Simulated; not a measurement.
# Sr2Sn2H2Ga2SbNiTb, PBE: a self-consistent calculation at fixed positions

Program: an electronic-structure code (development build), plane waves with its own PAW datasets. The cell is a stack of two films. It was generated, and needn't be a real material.

## Input

Lengths are in Å, energies in eV and positions fractional. Keys for the starting density, mixing and convergence are left out.

```yaml
crystal:
  lattice:
    - [4.937378, 0.071339, 0.022212]
    - [0.066111, 4.45354, 0.074963]
    - [0.055992, 0.203912, 12.23539]
  atoms:
    - { symbol: Sr, position: [0.247636, 0.464645, 0.276707] }
    - { symbol: Sr, position: [0.233602, 0.984846, 0.630003] }
    - { symbol: Sn, position: [0.683891, 0.014943, 0.179601] }
    - { symbol: Sn, position: [0.64674, 0.480923, 0.494784] }
    - { symbol: H, position: [0.16234, 0.482317, 0.043488] }
    - { symbol: H, position: [0.150142, 0.963564, 0.415537] }
    - { symbol: Ga, position: [0.826235, 0.441799, 0.062616] }
    - { symbol: Ga, position: [0.835186, 0.976891, 0.403573] }
    - { symbol: Sb, position: [0.288865, 0.523567, 0.883584] }
    - { symbol: Ni, position: [0.772405, 0.538728, 0.792267] }
    - { symbol: Tb, position: [0.78507, 0.00119, 0.896188] }
kpoints:
  mp_grid: { grid: [4, 4, 2], shift: [0.0, 0.5, 0.0] }
magnetization:
  spin_polarized: false
scf:
  occupations: { method: fermi_dirac }
  lower_state_search: "off"
hamiltonian:
  pseudopotentials: { kind: paw }
  xc: pbe
basis:
  ecutwfc: 420
```

## Result

- Free energy: -48999.4478 eV per cell, -4454.4953 eV per atom (its zero depends on the PAW datasets)
- Energy extrapolated to zero smearing: -48998.9811 eV per cell
- Valence electrons: 128
- k-points at the start of the run: 16
- Spin: not polarised

Electrons near each atom are the smooth valence density's integral over a sphere (radii in Å: Sr 1.40, Sn 1.40, H 0.66, Ga 1.40, Sb 1.40, Ni 1.38, Tb 1.40). The spheres may overlap, only waves up to 11 Å⁻¹ are summed, and the values aren't ionic charges.

| Atom | Electrons |
|---|---|
| Sr 1 | 8.01 |
| Sr 2 | 7.96 |
| Sn 3 | 12.35 |
| Sn 4 | 12.31 |
| H 5 | 0.65 |
| H 6 | 0.69 |
| Ga 7 | 12.18 |
| Ga 8 | 12.23 |
| Sb 9 | 13.13 |
| Ni 10 | 17.53 |
| Tb 11 | 17.00 |

Long-wave Fourier components of the smooth valence density, as its integral over the cell times exp(-iG·r), in electrons:

| h k l | d, Å | Re | Im |
|---|---|---|---|
| 0 0 1 | 12.230 | 15.6 | 9.93 |
| 0 0 2 | 6.115 | 1.40 | 26.4 |
| 1 0 0 | 4.936 | 3.97 | 42.3 |
| 1 0 1 | 4.590 | 4.83 | 11.1 |
| 1 0 -1 | 4.564 | 5.80 | 8.38 |
| 0 1 0 | 4.450 | -11.2 | 0.09 |
| 0 1 1 | 4.228 | -16.4 | -16.2 |
| 0 1 -1 | 4.138 | -0.62 | 11.8 |
| 0 0 3 | 4.077 | -28.0 | 0.88 |
| 1 0 2 | 3.856 | -8.38 | 11.5 |
| 1 0 -2 | 3.825 | 10.1 | 0.88 |
| 0 1 2 | 3.657 | -6.21 | -7.36 |
| 0 1 -2 | 3.543 | 7.77 | -1.62 |
| 1 1 0 | 3.354 | 7.03 | 9.27 |

This state isn't known to be the ground state.
